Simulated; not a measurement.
# Ce3Ti3Tl3, r2SCAN: a self-consistent calculation at fixed positions

Program: an electronic-structure code (development build), plane waves with its own PAW datasets. The cell is a known structure type with other elements put in, at an estimated volume. It was generated, and needn't be a real material.

## Input

Lengths are in Å, energies in eV and positions fractional. Keys for the starting density, mixing and convergence are left out.

```yaml
crystal:
  lattice:
    - [3.99433537, 6.91839103, 0.0]
    - [-3.99433537, 6.91839103, 0.0]
    - [0.0, 0.0, 4.03521532]
  atoms:
    - { symbol: Ce, position: [0.585, 0.415, 0.5], spin: 1.0 }
    - { symbol: Ce, position: [0.415, 0.0, 0.5], spin: 1.0 }
    - { symbol: Ce, position: [0.0, 0.585, 0.5], spin: 1.0 }
    - { symbol: Ti, position: [0.0, 0.0, 0.5], spin: 1.0 }
    - { symbol: Ti, position: [0.3333, 0.3334, 0.0], spin: 1.0 }
    - { symbol: Ti, position: [0.6667, 0.6666, 0.0], spin: 1.0 }
    - { symbol: Tl, position: [0.245, 0.755, 0.0], spin: 0.0 }
    - { symbol: Tl, position: [0.755, 0.0, 0.0], spin: 0.0 }
    - { symbol: Tl, position: [0.0, 0.245, 0.0], spin: 0.0 }
kpoints:
  mp_grid: { grid: [3, 3, 5], shift: [0.0, 0.0, 0.5] }
magnetization:
  spin_polarized: true
scf:
  occupations: { method: gaussian, width: 0.0223 }
hamiltonian:
  pseudopotentials: { kind: paw }
  xc: r2scan
basis:
  ecutwfc: 500
```

## Result

- Free energy: -61657.2839 eV per cell, -6850.8093 eV per atom (its zero depends on the PAW datasets)
- Energy extrapolated to zero smearing: -61657.2831 eV per cell
- Valence electrons: 111
- k-points at the start of the run: 23 (the crystal's symmetry wasn't imposed)
- Spin: collinear
- Total spin moment of the cell: about 12.0 μB

Electrons near each atom are the smooth valence density's integral over a sphere (radii in Å: Ce 1.40, Ti 1.40, Tl 1.40). The spheres may overlap, only waves up to 11 Å⁻¹ are summed, and the values aren't ionic charges. The spin moments are the program's own, from other spheres that don't overlap.

| Atom | Electrons | Spin moment, μB |
|---|---|---|
| Ce 1 | 9.38 | 1.28 |
| Ce 2 | 9.38 | 1.28 |
| Ce 3 | 9.38 | 1.27 |
| Ti 4 | 10.88 | 1.63 |
| Ti 5 | 10.80 | 1.81 |
| Ti 6 | 10.80 | 1.81 |
| Tl 7 | 11.49 | 0.03 |
| Tl 8 | 11.49 | 0.03 |
| Tl 9 | 11.50 | 0.04 |

Long-wave Fourier components of the smooth valence density, as its integral over the cell times exp(-iG·r), in electrons:

| h k l | d, Å | Re | Im |
|---|---|---|---|
| 1 0 0 | 6.918 | 5.03 | 0.00 |
| 0 1 0 | 6.918 | 5.02 | 0.00 |
| 1 1 0 | 6.918 | 5.03 | 0.00 |
| 0 0 1 | 4.035 | 15.4 | 0.00 |
| 1 -1 0 | 3.994 | 9.82 | 4.59 |
| 2 1 0 | 3.994 | 9.82 | -4.59 |
| 1 2 0 | 3.994 | 9.82 | 4.60 |
| 0 1 1 | 3.486 | -3.63 | 0.00 |
| 0 1 -1 | 3.486 | -3.63 | 0.00 |
| 1 0 1 | 3.486 | -3.61 | 0.00 |
| 1 0 -1 | 3.486 | -3.61 | 0.00 |
| 1 1 1 | 3.486 | -3.62 | 0.00 |
| 1 1 -1 | 3.486 | -3.62 | 0.00 |
| 2 0 0 | 3.459 | 3.02 | 0.00 |

This state isn't known to be the ground state. An open f shell has many self-consistent states, and a run often ends in a higher one.
